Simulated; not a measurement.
# Hf2Rh4O8, r2SCAN: a self-consistent calculation at fixed positions

Program: an electronic-structure code (development build), plane waves with its own PAW datasets. The cell is a known structure type with other elements put in, then strained and with its atoms displaced. It was generated, and needn't be a real material.

## Input

Lengths are in Å, energies in eV and positions fractional. Keys for the starting density, mixing and convergence are left out.

```yaml
crystal:
  lattice:
    - [5.95003, -0.011909, 0.021346]
    - [-2.77062, 5.751386, -0.021131]
    - [-1.719746, -1.543784, 4.656886]
  atoms:
    - { symbol: Hf, position: [0.751467, 0.859455, 0.145628] }
    - { symbol: Hf, position: [0.247087, 0.141386, 0.852916] }
    - { symbol: Rh, position: [0.00796, 0.503407, 0.513577] }
    - { symbol: Rh, position: [0.498067, 0.998739, 0.497891] }
    - { symbol: Rh, position: [0.002665, 0.495402, 0.001001] }
    - { symbol: Rh, position: [0.499482, 0.498875, 0.498642] }
    - { symbol: O, position: [0.597721, 0.284184, 0.352232] }
    - { symbol: O, position: [0.405687, 0.716843, 0.658375] }
    - { symbol: O, position: [0.334705, 0.499178, 0.114508] }
    - { symbol: O, position: [0.669609, 0.503245, 0.88235] }
    - { symbol: O, position: [0.158552, 0.850152, 0.172843] }
    - { symbol: O, position: [0.83436, 0.147778, 0.819654] }
    - { symbol: O, position: [0.12564, 0.268265, 0.487992] }
    - { symbol: O, position: [0.878308, 0.729318, 0.519079] }
kpoints:
  mp_grid: { grid: [4, 4, 4], shift: [0.5, 0.0, 0.0] }
magnetization:
  spin_polarized: false
scf:
  occupations: { method: fermi_dirac, width: 0.0102 }
  lower_state_search: "off"
hamiltonian:
  pseudopotentials: { kind: paw }
  xc: r2scan
basis:
  ecutwfc: 500
```

## Result

- Free energy: -61675.2547 eV per cell, -4405.3753 eV per atom (its zero depends on the PAW datasets)
- Energy extrapolated to zero smearing: -61675.2531 eV per cell
- Valence electrons: 168
- k-points at the start of the run: 32
- Spin: not polarised

Electrons near each atom are the smooth valence density's integral over a sphere (radii in Å: Hf 1.40, Rh 1.40, O 0.95). The spheres may overlap, only waves up to 11 Å⁻¹ are summed, and the values aren't ionic charges.

| Atom | Electrons |
|---|---|
| Hf 1 | 23.59 |
| Hf 2 | 23.61 |
| Rh 3 | 17.05 |
| Rh 4 | 17.12 |
| Rh 5 | 17.21 |
| Rh 6 | 17.45 |
| O 7 | 5.84 |
| O 8 | 5.84 |
| O 9 | 5.87 |
| O 10 | 5.84 |
| O 11 | 5.76 |
| O 12 | 5.79 |
| O 13 | 5.78 |
| O 14 | 5.77 |

Long-wave Fourier components of the smooth valence density, as its integral over the cell times exp(-iG·r), in electrons:

| h k l | d, Å | Re | Im |
|---|---|---|---|
| 0 1 0 | 5.450 | -8.99 | -0.03 |
| 1 -1 0 | 5.147 | 9.71 | 0.97 |
| 1 0 0 | 4.839 | -0.21 | -0.94 |
| 0 0 1 | 4.660 | -5.70 | 1.54 |
| 1 0 -1 | 4.438 | 0.08 | -0.83 |
| 0 1 -1 | 4.273 | -10.5 | 1.09 |
| 1 -1 -1 | 3.759 | 6.96 | 1.43 |
| 1 -1 1 | 3.213 | 24.6 | -0.06 |
| 1 1 -1 | 3.193 | -33.2 | 0.16 |
| 1 -2 0 | 3.160 | 22.4 | -0.32 |
| 0 1 1 | 3.091 | 30.9 | -0.92 |
| 1 1 0 | 2.949 | -34.7 | 0.58 |
| 2 -1 -1 | 2.860 | -44.3 | -0.02 |
| 1 0 1 | 2.809 | 35.6 | 1.47 |

This state isn't known to be the ground state.
